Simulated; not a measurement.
# BeNa3F8, r2SCAN: a self-consistent calculation at fixed positions

Program: an electronic-structure code (development build), plane waves with its own PAW datasets. The cell is a known structure type with other elements put in, at an estimated volume. It was generated, and needn't be a real material.

## Input

Lengths are in Å, energies in eV and positions fractional. Keys for the starting density, mixing and convergence are left out.

```yaml
crystal:
  lattice:
    - [0.0, 5.335262, 0.0]
    - [5.335262, 0.0, 0.0]
    - [2.667631, 2.667631, -5.318202]
  atoms:
    - { symbol: Be, position: [0.0, 0.0, 0.0] }
    - { symbol: Na, position: [0.25, 0.75, 0.5] }
    - { symbol: Na, position: [0.75, 0.25, 0.5] }
    - { symbol: Na, position: [0.5, 0.5, 0.0] }
    - { symbol: F, position: [0.35021, 0.35021, 0.76618] }
    - { symbol: F, position: [0.35021, 0.88361, 0.76618] }
    - { symbol: F, position: [0.88361, 0.88361, 0.76618] }
    - { symbol: F, position: [0.88361, 0.35021, 0.76618] }
    - { symbol: F, position: [0.64979, 0.11639, 0.23382] }
    - { symbol: F, position: [0.64979, 0.64979, 0.23382] }
    - { symbol: F, position: [0.11639, 0.64979, 0.23382] }
    - { symbol: F, position: [0.11639, 0.11639, 0.23382] }
kpoints:
  mp_grid: { grid: [4, 4, 4], shift: [0.0, 0.0, 0.0] }
magnetization:
  spin_polarized: false
scf:
  occupations: { method: methfessel_paxton, width: 0.1285 }
  lower_state_search: "off"
hamiltonian:
  pseudopotentials: { kind: paw }
  xc: r2scan
total_charge: 1
basis:
  ecutwfc: 500
```

## Result

- Free energy: -11034.9822 eV per cell, -919.5819 eV per atom (its zero depends on the PAW datasets)
- Energy extrapolated to zero smearing: -11034.9766 eV per cell
- Valence electrons: 84
- k-points at the start of the run: 13
- Spin: not polarised

Electrons near each atom are the smooth valence density's integral over a sphere (radii in Å: Be 1.31, Na 1.40, F 0.96). The spheres may overlap, only waves up to 11 Å⁻¹ are summed, and the values aren't ionic charges.

| Atom | Electrons |
|---|---|
| Be 1 | 1.05 |
| Na 2 | 8.35 |
| Na 3 | 8.35 |
| Na 4 | 8.34 |
| F 5 | 6.50 |
| F 6 | 6.50 |
| F 7 | 6.50 |
| F 8 | 6.50 |
| F 9 | 6.50 |
| F 10 | 6.50 |
| F 11 | 6.50 |
| F 12 | 6.50 |

Long-wave Fourier components of the smooth valence density, as its integral over the cell times exp(-iG·r), in electrons:

| h k l | d, Å | Re | Im |
|---|---|---|---|
| 0 0 1 | 5.318 | -1.66 | 0.00 |
| 0 1 0 | 4.769 | -2.95 | 0.00 |
| 0 1 1 | 4.769 | -2.95 | 0.00 |
| 1 0 0 | 4.769 | -2.95 | 0.00 |
| 1 0 1 | 4.769 | -2.95 | 0.00 |
| 1 1 1 | 3.773 | -6.23 | 0.00 |
| 1 -1 0 | 3.773 | -6.23 | 0.00 |
| 1 1 0 | 3.077 | 20.5 | 0.00 |
| 1 1 2 | 3.077 | 20.5 | 0.00 |
| 1 -1 1 | 3.077 | 20.5 | 0.00 |
| 1 -1 -1 | 3.077 | 20.5 | 0.00 |
| 0 1 2 | 2.953 | -9.08 | 0.00 |
| 0 1 -1 | 2.953 | -9.08 | 0.00 |
| 1 0 2 | 2.953 | -9.08 | 0.00 |

This state isn't known to be the ground state.
